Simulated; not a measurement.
# F6Bi2Cu, PBE with spin-orbit coupling: a self-consistent calculation at fixed positions

Program: an electronic-structure code (development build), plane waves with its own PAW datasets. The cell is a known structure type with other elements put in, then strained and with its atoms displaced. It was generated, and needn't be a real material.

## Input

Lengths are in Å, energies in eV and positions fractional. Keys for the starting density, mixing and convergence are left out.

```yaml
crystal:
  lattice:
    - [-2.972594, 3.05283, 4.282642]
    - [3.116224, -2.98402, 4.335584]
    - [2.938851, 2.950277, -4.233953]
  atoms:
    - { symbol: F, position: [0.189682, 0.183466, 0.98229] }
    - { symbol: F, position: [0.779216, 0.795375, 0.984998] }
    - { symbol: F, position: [0.20999, 0.195851, 0.419222] }
    - { symbol: F, position: [0.174235, 0.788586, 0.961228] }
    - { symbol: F, position: [0.794078, 0.793596, 0.615681] }
    - { symbol: F, position: [0.820132, 0.219943, 0.002794] }
    - { symbol: Bi, position: [0.736557, 0.236911, 0.4767] }
    - { symbol: Bi, position: [0.243218, 0.766722, 0.505272] }
    - { symbol: Cu, position: [0.00274, 0.020688, 0.994785] }
kpoints:
  mp_grid: { grid: [4, 4, 4], shift: [0.0, 0.5, 0.5] }
magnetization:
  noncollinear: true
  spin_orbit: true
scf:
  occupations: { method: fermi_dirac }
hamiltonian:
  pseudopotentials: { kind: paw_fr }
  xc: pbe
basis:
  ecutwfc: 420
```

## Result

- Free energy: -36344.1097 eV per cell, -4038.2344 eV per atom (its zero depends on the PAW datasets)
- Energy extrapolated to zero smearing: -36343.9685 eV per cell
- Valence electrons: 91
- k-points at the start of the run: 32
- Spin: spinor wavefunctions, with every site's spin moment under 0.01 μB

Electrons near each atom are the smooth valence density's integral over a sphere (radii in Å: F 0.96, Bi 1.40, Cu 1.40). The spheres may overlap, only waves up to 11 Å⁻¹ are summed, and the values aren't ionic charges.

| Atom | Electrons |
|---|---|
| F 1 | 6.90 |
| F 2 | 6.66 |
| F 3 | 6.69 |
| F 4 | 6.72 |
| F 5 | 6.81 |
| F 6 | 6.80 |
| Bi 7 | 12.55 |
| Bi 8 | 12.55 |
| Cu 9 | 23.19 |

Long-wave Fourier components of the smooth valence density, as its integral over the cell times exp(-iG·r), in electrons:

| h k l | d, Å | Re | Im |
|---|---|---|---|
| 0 1 0 | 5.032 | 29.8 | -1.81 |
| 1 0 0 | 4.963 | 28.8 | 0.11 |
| 0 1 -1 | 4.887 | 28.8 | -2.82 |
| 1 0 -1 | 4.876 | 27.0 | -0.78 |
| 1 1 -1 | 4.307 | 9.60 | -3.30 |
| 1 -1 0 | 4.287 | 10.5 | -0.36 |
| 0 0 1 | 4.237 | 10.0 | 3.14 |
| 1 1 0 | 3.075 | 22.8 | -3.03 |
| 0 2 -1 | 3.057 | 22.9 | -2.18 |
| 1 -1 -1 | 3.026 | 22.8 | 0.74 |
| 2 0 -1 | 3.020 | 24.0 | 0.81 |
| 1 -1 1 | 3.001 | 24.0 | 5.83 |
| 1 1 -2 | 2.969 | 22.8 | -8.16 |
| 1 2 -1 | 2.628 | 6.44 | -4.86 |

A later search on this cell and these settings reached a state 37 meV per atom lower, so the state above isn't the ground state.
